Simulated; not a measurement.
# N5As3, r2SCAN: a self-consistent calculation at fixed positions

Program: an electronic-structure code (development build), plane waves with its own PAW datasets. The cell is a known structure type with other elements put in, then strained and with its atoms displaced. It was generated, and needn't be a real material.

## Input

Lengths are in Å, energies in eV and positions fractional. Keys for the starting density, mixing and convergence are left out.

```yaml
crystal:
  lattice:
    - [0.002379, 2.736099, 0.004417]
    - [0.001345, 0.007439, 4.640934]
    - [6.709488, 1.370189, -2.316291]
  atoms:
    - { symbol: "N", position: [0.090893, 0.966921, 0.769762] }
    - { symbol: "N", position: [0.880816, 0.186157, 0.208715] }
    - { symbol: "N", position: [0.501657, 0.505461, 0.99566] }
    - { symbol: As, position: [0.645795, 0.774002, 0.639026] }
    - { symbol: As, position: [0.309172, 0.130409, 0.347255] }
    - { symbol: As, position: [0.028586, 0.313108, 0.995263] }
    - { symbol: "N", position: [0.830927, 0.938047, 0.445558] }
    - { symbol: "N", position: [0.227164, 0.478804, 0.545886] }
kpoints:
  mp_grid: { grid: [7, 4, 3], shift: [0.5, 0.0, 0.5] }
magnetization:
  spin_polarized: false
scf:
  occupations: { method: fermi_dirac, width: 0.0114 }
  lower_state_search: "off"
hamiltonian:
  pseudopotentials: { kind: paw }
  xc: r2scan
basis:
  ecutwfc: 500
```

## Result

- Free energy: -16510.4250 eV per cell, -2063.8031 eV per atom (its zero depends on the PAW datasets)
- Energy extrapolated to zero smearing: -16510.4250 eV per cell
- Valence electrons: 70
- k-points at the start of the run: 43
- Spin: not polarised

Electrons near each atom are the smooth valence density's integral over a sphere (radii in Å: N 1.02, As 1.40). The spheres may overlap, only waves up to 11 Å⁻¹ are summed, and the values aren't ionic charges.

| Atom | Electrons |
|---|---|
| N 1 | 5.44 |
| N 2 | 5.44 |
| N 3 | 5.51 |
| As 4 | 16.28 |
| As 5 | 16.32 |
| As 6 | 16.48 |
| N 7 | 5.28 |
| N 8 | 5.26 |

Long-wave Fourier components of the smooth valence density, as its integral over the cell times exp(-iG·r), in electrons:

| h k l | d, Å | Re | Im |
|---|---|---|---|
| 0 0 1 | 6.709 | -5.43 | -0.30 |
| 0 1 0 | 4.387 | 6.49 | -9.66 |
| 0 1 -1 | 4.385 | 6.26 | -9.64 |
| 0 0 2 | 3.354 | 7.98 | -0.25 |
| 0 1 1 | 3.221 | -28.5 | -17.9 |
| 0 1 -2 | 3.220 | -29.9 | -14.6 |
| 1 0 1 | 2.682 | 3.53 | -1.99 |
| 1 0 0 | 2.680 | 4.00 | -2.80 |
| 1 1 0 | 2.360 | -11.9 | -10.8 |
| 1 -1 1 | 2.354 | -13.4 | 8.36 |
| 1 0 2 | 2.336 | 16.6 | 2.07 |
| 1 0 -1 | 2.332 | 15.8 | 0.59 |
| 0 1 2 | 2.324 | 0.02 | 2.13 |
| 0 1 -3 | 2.323 | 0.81 | 2.26 |

This state isn't known to be the ground state.
